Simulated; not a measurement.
# HfF6Ba2, PBE: a self-consistent calculation at fixed positions

Program: an electronic-structure code (development build), plane waves with its own PAW datasets. The cell is a known structure type with other elements put in, at an estimated volume. It was generated, and needn't be a real material.

## Input

Lengths are in Å, energies in eV and positions fractional. Keys for the starting density, mixing and convergence are left out.

```yaml
crystal:
  lattice:
    - [6.004084, 0.0, 0.0]
    - [-3.002042, 5.199689, 0.0]
    - [0.0, 0.0, 4.71302]
  atoms:
    - { symbol: Hf, position: [0.0, 0.0, 0.0] }
    - { symbol: F, position: [0.167, 0.833, 0.206] }
    - { symbol: F, position: [0.167, 0.334, 0.206] }
    - { symbol: F, position: [0.666, 0.833, 0.206] }
    - { symbol: F, position: [0.833, 0.167, 0.794] }
    - { symbol: F, position: [0.334, 0.167, 0.794] }
    - { symbol: F, position: [0.833, 0.666, 0.794] }
    - { symbol: Ba, position: [0.3333, 0.6667, 0.691] }
    - { symbol: Ba, position: [0.6667, 0.3333, 0.309] }
kpoints:
  mp_grid: { grid: [4, 4, 4], shift: [0.0, 0.0, 0.0] }
magnetization:
  spin_polarized: false
scf:
  occupations: { method: fermi_dirac }
  lower_state_search: "off"
hamiltonian:
  pseudopotentials: { kind: paw }
  xc: pbe
basis:
  ecutwfc: 420
```

## Result

- Free energy: -32481.9508 eV per cell, -3609.1056 eV per atom (its zero depends on the PAW datasets)
- Energy extrapolated to zero smearing: -32481.8477 eV per cell
- Valence electrons: 88
- k-points at the start of the run: 24
- Spin: not polarised

Electrons near each atom are the smooth valence density's integral over a sphere (radii in Å: Hf 1.40, F 0.96, Ba 1.40). The spheres may overlap, only waves up to 11 Å⁻¹ are summed, and the values aren't ionic charges.

| Atom | Electrons |
|---|---|
| Hf 1 | 24.85 |
| F 2 | 6.76 |
| F 3 | 6.76 |
| F 4 | 6.76 |
| F 5 | 6.76 |
| F 6 | 6.76 |
| F 7 | 6.76 |
| Ba 8 | 7.39 |
| Ba 9 | 7.39 |

Long-wave Fourier components of the smooth valence density, as its integral over the cell times exp(-iG·r), in electrons:

| h k l | d, Å | Re | Im |
|---|---|---|---|
| 1 -1 0 | 5.200 | 22.0 | 0.00 |
| 1 0 0 | 5.200 | 22.0 | 0.00 |
| 0 1 0 | 5.200 | 22.0 | 0.00 |
| 0 0 1 | 4.713 | 27.4 | 0.00 |
| 1 -1 1 | 3.492 | 24.8 | 0.00 |
| 1 -1 -1 | 3.492 | 19.3 | 0.00 |
| 0 1 1 | 3.492 | 24.8 | 0.00 |
| 0 1 -1 | 3.492 | 19.3 | 0.00 |
| 1 0 1 | 3.492 | 19.3 | 0.00 |
| 1 0 -1 | 3.492 | 24.8 | 0.00 |
| 1 -2 0 | 3.002 | 13.3 | 0.00 |
| 2 -1 0 | 3.002 | 13.3 | 0.00 |
| 1 1 0 | 3.002 | 13.3 | 0.00 |
| 2 -2 0 | 2.600 | -1.82 | 0.00 |

This state isn't known to be the ground state.
